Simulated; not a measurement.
# Au2Sr2Sb2Rb, a composed functional: a self-consistent calculation at fixed positions

Program: an electronic-structure code (development build), plane waves with its own PAW datasets. The cell is a stack of two films. It was generated, and needn't be a real material.

## Input

Lengths are in Å, energies in eV and positions fractional. Keys for the starting density, mixing and convergence are left out.

```yaml
crystal:
  lattice:
    - [4.717626, 0.002743, 0.001395]
    - [1.952481, -4.267843, -0.003695]
    - [0.003669, 0.012412, 12.391932]
  atoms:
    - { symbol: Au, position: [0.643189, 0.091986, 0.377459] }
    - { symbol: Au, position: [0.623142, 0.049659, 0.0737] }
    - { symbol: Sr, position: [0.992311, 0.306343, 0.554903] }
    - { symbol: Sr, position: [0.279235, 0.749563, 0.252778] }
    - { symbol: Sb, position: [0.006139, 0.379463, 0.236727] }
    - { symbol: Sb, position: [0.323332, 0.648323, 0.531872] }
    - { symbol: Rb, position: [0.229422, 0.597753, 0.814692] }
kpoints:
  mp_grid: { grid: [4, 4, 2], shift: [0.0, 0.0, 0.0] }
magnetization:
  spin_polarized: false
scf:
  occupations: { method: gaussian, width: 0.0116 }
  lower_state_search: "off"
hamiltonian:
  pseudopotentials: { kind: paw }
  xc: { exchange: r2scan, correlation: pbe }
basis:
  ecutwfc: 500
```

## Result

- Free energy: -49706.0308 eV per cell, -7100.8615 eV per atom (its zero depends on the PAW datasets)
- Energy extrapolated to zero smearing: -49706.0303 eV per cell
- Valence electrons: 97
- k-points at the start of the run: 20
- Spin: not polarised

Electrons near each atom are the smooth valence density's integral over a sphere (radii in Å: Au 1.40, Sr 1.40, Sb 1.40, Rb 1.40). The spheres may overlap, only waves up to 11 Å⁻¹ are summed, and the values aren't ionic charges.

| Atom | Electrons |
|---|---|
| Au 1 | 17.76 |
| Au 2 | 17.69 |
| Sr 3 | 8.26 |
| Sr 4 | 8.34 |
| Sb 5 | 13.26 |
| Sb 6 | 13.37 |
| Rb 7 | 7.46 |

Long-wave Fourier components of the smooth valence density, as its integral over the cell times exp(-iG·r), in electrons:

| h k l | d, Å | Re | Im |
|---|---|---|---|
| 0 0 1 | 12.392 | -15.4 | -31.2 |
| 0 0 2 | 6.196 | 3.47 | -3.69 |
| 1 0 0 | 4.291 | -7.80 | -0.41 |
| 0 1 0 | 4.269 | 4.70 | -7.42 |
| 0 0 3 | 4.131 | -7.43 | 1.93 |
| 1 0 1 | 4.057 | 10.3 | 11.0 |
| 1 0 -1 | 4.053 | -15.5 | 5.56 |
| 0 1 -1 | 4.039 | 21.3 | 11.8 |
| 0 1 1 | 4.034 | -2.04 | -14.0 |
| 1 1 0 | 3.958 | 1.26 | 19.9 |
| 1 1 -1 | 3.771 | -17.6 | -4.03 |
| 1 1 1 | 3.770 | -8.99 | 15.5 |
| 1 0 2 | 3.530 | -17.9 | 3.49 |
| 1 0 -2 | 3.525 | -12.6 | 10.6 |

This state isn't known to be the ground state.
